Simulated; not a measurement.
# O6Ba2YRu, LDA with on-site exact exchange: a self-consistent calculation at fixed positions

Program: an electronic-structure code (development build), plane waves with its own PAW datasets. The cell is strained, with displaced atoms. It was generated, and needn't be a real material.

## Input

Lengths are in Å, energies in eV and positions fractional. Keys for the starting density, mixing and convergence are left out.

```yaml
crystal:
  lattice:
    - [0.078313, 4.222606, 4.251218]
    - [4.294004, 0.083143, 4.246388]
    - [4.232855, 4.156627, 0.144292]
  atoms:
    - { symbol: O, position: [0.759918, 0.289074, 0.259055] }
    - { symbol: O, position: [0.272955, 0.728966, 0.297687] }
    - { symbol: O, position: [0.317593, 0.719952, 0.71803] }
    - { symbol: O, position: [0.729109, 0.284276, 0.760502] }
    - { symbol: O, position: [0.294414, 0.273687, 0.725069] }
    - { symbol: O, position: [0.755043, 0.700373, 0.26081] }
    - { symbol: Ba, position: [0.23391, 0.214789, 0.248254] }
    - { symbol: Ba, position: [0.774359, 0.723828, 0.762973] }
    - { symbol: "Y", position: [0.016232, 0.98495, 0.005169] }
    - { symbol: Ru, position: [0.507183, 0.500562, 0.529578] }
kpoints:
  mp_grid: { grid: [4, 4, 4], shift: [0.5, 0.5, 0.5] }
magnetization:
  spin_polarized: true
scf:
  occupations: { method: fermi_dirac }
hamiltonian:
  pseudopotentials: { kind: paw }
  xc: lda
  hubbard:
    projectors: all-electron-ortho-atomic
    sites: [{ species: Ru, l: d, exx: { coeff: 0.28 } }]
basis:
  ecutwfc: 420
```

## Result

- Free energy: -24397.9327 eV per cell, -2439.7933 eV per atom (its zero depends on the PAW datasets)
- Energy extrapolated to zero smearing: -24397.9299 eV per cell
- Valence electrons: 83
- k-points at the start of the run: 32
- Spin: collinear
- Total spin moment of the cell: about 3.0 μB

Electrons near each atom are the smooth valence density's integral over a sphere (radii in Å: O 0.95, Ba 1.40, Y 1.40, Ru 1.40). The spheres may overlap, only waves up to 11 Å⁻¹ are summed, and the values aren't ionic charges. The spin moments are the program's own, from other spheres that don't overlap.

| Atom | Electrons | Spin moment, μB |
|---|---|---|
| O 1 | 5.64 | 0.07 |
| O 2 | 5.69 | 0.07 |
| O 3 | 5.82 | 0.15 |
| O 4 | 5.72 | 0.10 |
| O 5 | 5.71 | 0.14 |
| O 6 | 5.71 | 0.10 |
| Ba 7 | 7.41 | 0.01 |
| Ba 8 | 7.38 | 0.01 |
| Y 9 | 9.02 | 0.01 |
| Ru 10 | 16.65 | 1.27 |

Eigenvalues of the Hubbard occupation matrices (spin up; spin down):

- Ru 10 4d: 0.48 0.48 0.97 0.98 0.98; 0.36 0.38 0.39 0.45 0.45

Long-wave Fourier components of the smooth valence density, as its integral over the cell times exp(-iG·r), in electrons:

| h k l | d, Å | Re | Im |
|---|---|---|---|
| 1 1 1 | 4.947 | -12.3 | 2.84 |
| 1 0 0 | 4.827 | -7.94 | 0.50 |
| 0 1 0 | 4.816 | -11.2 | 0.71 |
| 0 0 1 | 4.724 | -7.81 | 1.95 |
| 0 1 1 | 4.223 | 18.5 | -5.00 |
| 1 1 0 | 4.173 | 18.9 | -5.03 |
| 1 0 1 | 4.146 | 18.4 | -4.00 |
| 1 2 1 | 3.018 | 13.2 | -0.71 |
| 2 1 1 | 2.995 | 11.8 | -2.86 |
| 1 1 2 | 2.963 | 12.4 | 1.26 |
| 1 -1 0 | 2.954 | 12.7 | -3.46 |
| 1 0 -1 | 2.920 | 12.8 | 6.91 |
| 0 1 -1 | 2.890 | 12.1 | 1.34 |
| 1 2 2 | 2.574 | -0.78 | 3.04 |

This state isn't known to be the ground state.
